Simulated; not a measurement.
# Cr3C3Dy3, revPBE: a self-consistent calculation at fixed positions

Program: an electronic-structure code (development build), plane waves with its own PAW datasets. The cell is a known structure type with other elements put in, then strained and with its atoms displaced. It was generated, and needn't be a real material.

## Input

Lengths are in Å, energies in eV and positions fractional. Keys for the starting density, mixing and convergence are left out.

```yaml
crystal:
  lattice:
    - [6.602969, -0.028099, 0.038053]
    - [-3.325819, 5.821733, 0.039064]
    - [0.01956, 0.034479, 3.398743]
  atoms:
    - { symbol: Cr, position: [0.257415, 0.993704, 0.001355] }
    - { symbol: Cr, position: [0.750024, 0.753814, 0.979723] }
    - { symbol: Cr, position: [0.997086, 0.267993, 0.008462] }
    - { symbol: C, position: [0.353747, 0.674539, 0.992157] }
    - { symbol: C, position: [0.666372, 0.327339, 0.991444] }
    - { symbol: Dy, position: [0.592325, 0.994856, 0.472239] }
    - { symbol: Dy, position: [0.408822, 0.42841, 0.523533] }
    - { symbol: Dy, position: [0.014955, 0.599373, 0.476547] }
    - { symbol: C, position: [0.020875, 0.014664, 0.55043] }
kpoints:
  mp_grid: { grid: [3, 3, 5], shift: [0.5, 0.0, 0.5] }
magnetization:
  spin_polarized: false
scf:
  occupations: { method: gaussian, width: 0.0605 }
  lower_state_search: "off"
hamiltonian:
  pseudopotentials: { kind: paw }
  xc: revpbe
basis:
  ecutwfc: 420
```

## Result

- Free energy: -42722.4883 eV per cell, -4746.9431 eV per atom (its zero depends on the PAW datasets)
- Energy extrapolated to zero smearing: -42722.4121 eV per cell
- Valence electrons: 114
- k-points at the start of the run: 23
- Spin: not polarised

Electrons near each atom are the smooth valence density's integral over a sphere (radii in Å: Cr 1.40, C 1.06, Dy 1.40). The spheres may overlap, only waves up to 11 Å⁻¹ are summed, and the values aren't ionic charges.

| Atom | Electrons |
|---|---|
| Cr 1 | 13.31 |
| Cr 2 | 13.32 |
| Cr 3 | 13.31 |
| C 4 | 3.57 |
| C 5 | 3.46 |
| Dy 6 | 18.18 |
| Dy 7 | 18.14 |
| Dy 8 | 18.15 |
| C 9 | 3.47 |

Long-wave Fourier components of the smooth valence density, as its integral over the cell times exp(-iG·r), in electrons:

| h k l | d, Å | Re | Im |
|---|---|---|---|
| 0 1 0 | 5.807 | -0.83 | 3.43 |
| 1 -1 0 | 5.761 | -2.13 | 3.62 |
| 1 0 0 | 5.719 | -0.42 | -1.47 |
| 0 0 1 | 3.398 | -7.72 | -0.58 |
| 1 -2 0 | 3.352 | -21.0 | 2.54 |
| 1 1 0 | 3.327 | -18.0 | 7.02 |
| 2 -1 0 | 3.301 | -21.6 | -6.98 |
| 0 1 1 | 2.959 | 13.4 | -3.40 |
| 1 0 1 | 2.947 | 13.3 | 0.19 |
| 1 -1 1 | 2.927 | 11.7 | 5.11 |
| 1 -1 -1 | 2.927 | 10.7 | -9.00 |
| 0 1 -1 | 2.907 | 12.6 | 0.08 |
| 0 2 0 | 2.903 | 14.5 | 1.60 |
| 1 0 -1 | 2.896 | 11.5 | 3.10 |

This state isn't known to be the ground state.
